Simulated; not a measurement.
# Ba2YCu3O7, a composed functional: a self-consistent calculation at fixed positions

Program: an electronic-structure code (development build), plane waves with its own PAW datasets. The cell is a crystal's, with a point defect. It was generated, and needn't be a real material.

## Input

Lengths are in Å, energies in eV and positions fractional. Keys for the starting density, mixing and convergence are left out.

```yaml
crystal:
  lattice:
    - [3.740741, 0.008209, 0.037952]
    - [0.008351, 3.834709, -0.013838]
    - [0.115899, -0.04154, 11.517724]
  atoms:
    - { symbol: Ba, position: [0.508579, 0.507404, 0.185686] }
    - { symbol: Ba, position: [0.494495, 0.498442, 0.814444] }
    - { symbol: "Y", position: [0.49412, 0.504131, 0.499444] }
    - { symbol: Cu, position: [0.993875, 0.011787, 0.003322] }
    - { symbol: Cu, position: [0.998739, 0.000413, 0.352008] }
    - { symbol: Cu, position: [0.998955, 0.993978, 0.647137] }
    - { symbol: O, position: [0.991203, 0.999994, 0.160427] }
    - { symbol: O, position: [0.002195, 0.997371, 0.841889] }
    - { symbol: O, position: [0.489169, 0.003833, 0.380046] }
    - { symbol: O, position: [0.504053, 0.998272, 0.624495] }
    - { symbol: O, position: [0.998552, 0.490968, 0.378809] }
    - { symbol: O, position: [0.988623, 0.504392, 0.621622] }
    - { symbol: O, position: [0.010709, 0.505012, 0.000624] }
kpoints:
  mp_grid: { grid: [5, 5, 2], shift: [0.0, 0.0, 0.0] }
magnetization:
  spin_polarized: false
scf:
  occupations: { method: fermi_dirac, width: 0.0214 }
  lower_state_search: "off"
hamiltonian:
  pseudopotentials: { kind: paw }
  xc: { exchange: { rpbe: 0.65, b88: 0.35 }, correlation: pbesol }
basis:
  ecutwfc: 420
```

## Result

- Free energy: -39723.3272 eV per cell, -3055.6406 eV per atom (its zero depends on the PAW datasets)
- Energy extrapolated to zero smearing: -39723.3251 eV per cell
- Valence electrons: 130
- k-points at the start of the run: 26
- Spin: not polarised

Electrons near each atom are the smooth valence density's integral over a sphere (radii in Å: Ba 1.40, Y 1.40, Cu 1.40, O 0.95). The spheres may overlap, only waves up to 11 Å⁻¹ are summed, and the values aren't ionic charges.

| Atom | Electrons |
|---|---|
| Ba 1 | 7.45 |
| Ba 2 | 7.44 |
| Y 3 | 9.08 |
| Cu 4 | 19.54 |
| Cu 5 | 19.37 |
| Cu 6 | 19.38 |
| O 7 | 5.70 |
| O 8 | 5.66 |
| O 9 | 5.74 |
| O 10 | 5.73 |
| O 11 | 5.73 |
| O 12 | 5.73 |
| O 13 | 5.63 |

Long-wave Fourier components of the smooth valence density, as its integral over the cell times exp(-iG·r), in electrons:

| h k l | d, Å | Re | Im |
|---|---|---|---|
| 0 0 1 | 11.516 | -11.5 | -0.41 |
| 0 0 2 | 5.758 | 8.03 | -0.68 |
| 0 0 3 | 3.839 | 37.6 | -0.97 |
| 0 1 0 | 3.835 | 35.7 | -0.22 |
| 1 0 0 | 3.740 | 46.0 | 0.74 |
| 0 1 -1 | 3.646 | 0.71 | -0.93 |
| 0 1 1 | 3.630 | -0.82 | -1.52 |
| 1 0 1 | 3.579 | 10.1 | -0.15 |
| 1 0 -1 | 3.536 | 9.73 | 0.89 |
| 0 1 -2 | 3.202 | -3.79 | -0.48 |
| 0 1 2 | 3.181 | -1.45 | -1.69 |
| 1 0 2 | 3.166 | 8.23 | -0.80 |
| 1 0 -2 | 3.108 | 5.60 | 0.49 |
| 0 0 4 | 2.879 | -24.0 | -0.73 |

This state isn't known to be the ground state.
